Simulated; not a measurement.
# Te3Zn2As4, r2SCAN: a self-consistent calculation at fixed positions

Program: an electronic-structure code (development build), plane waves with its own PAW datasets. The cell is a known structure type with other elements put in, at an estimated volume. It was generated, and needn't be a real material.

## Input

Lengths are in Å, energies in eV and positions fractional. Keys for the starting density, mixing and convergence are left out.

```yaml
crystal:
  lattice:
    - [0.0, 4.472582, 0.0]
    - [8.411701, -2.236291, 0.0]
    - [2.824613, 0.0, -6.607203]
  atoms:
    - { symbol: Te, position: [0.1437, 0.2874, 0.41856] }
    - { symbol: Te, position: [0.8563, 0.7126, 0.58144] }
    - { symbol: Te, position: [0.0, 0.0, 0.0] }
    - { symbol: Zn, position: [0.32838, 0.65676, 0.96341] }
    - { symbol: Zn, position: [0.67162, 0.34324, 0.03659] }
    - { symbol: As, position: [0.20638, 0.41276, 0.83267] }
    - { symbol: As, position: [0.79362, 0.58724, 0.16733] }
    - { symbol: As, position: [0.48895, 0.9779, 0.67972] }
    - { symbol: As, position: [0.51105, 0.0221, 0.32028] }
kpoints:
  mp_grid: { grid: [4, 3, 3], shift: [0.0, 0.5, 0.0] }
magnetization:
  spin_polarized: false
scf:
  occupations: { method: fermi_dirac }
  lower_state_search: "off"
hamiltonian:
  pseudopotentials: { kind: paw }
  xc: r2scan
basis:
  ecutwfc: 500
```

## Result

- Free energy: -47090.2956 eV per cell, -5232.2551 eV per atom (its zero depends on the PAW datasets)
- Energy extrapolated to zero smearing: -47090.1836 eV per cell
- Valence electrons: 132
- k-points at the start of the run: 19
- Spin: not polarised

Electrons near each atom are the smooth valence density's integral over a sphere (radii in Å: Te 1.40, Zn 1.40, As 1.40). The spheres may overlap, only waves up to 11 Å⁻¹ are summed, and the values aren't ionic charges.

| Atom | Electrons |
|---|---|
| Te 1 | 13.82 |
| Te 2 | 13.82 |
| Te 3 | 13.88 |
| Zn 4 | 11.13 |
| Zn 5 | 11.13 |
| As 6 | 13.83 |
| As 7 | 13.83 |
| As 8 | 13.75 |
| As 9 | 13.75 |

Long-wave Fourier components of the smooth valence density, as its integral over the cell times exp(-iG·r), in electrons:

| h k l | d, Å | Re | Im |
|---|---|---|---|
| 0 1 0 | 7.735 | -0.91 | 0.00 |
| 0 0 1 | 6.607 | 12.7 | 0.00 |
| 0 1 1 | 6.423 | -23.5 | 0.00 |
| 1 0 0 | 4.297 | 0.02 | 0.00 |
| 0 1 -1 | 4.264 | -6.98 | 0.00 |
| 0 2 1 | 4.117 | 3.28 | 0.00 |
| 0 2 0 | 3.867 | 16.4 | 0.00 |
| 1 0 1 | 3.796 | 19.0 | 0.00 |
| 1 -1 -1 | 3.796 | 19.0 | 0.00 |
| 0 1 2 | 3.590 | 18.0 | 0.00 |
| 1 0 -1 | 3.435 | -12.1 | 0.00 |
| 1 -1 1 | 3.435 | -12.1 | 0.00 |
| 1 1 1 | 3.382 | 31.6 | 0.00 |
| 1 -2 -1 | 3.382 | 31.6 | 0.00 |

This state isn't known to be the ground state.
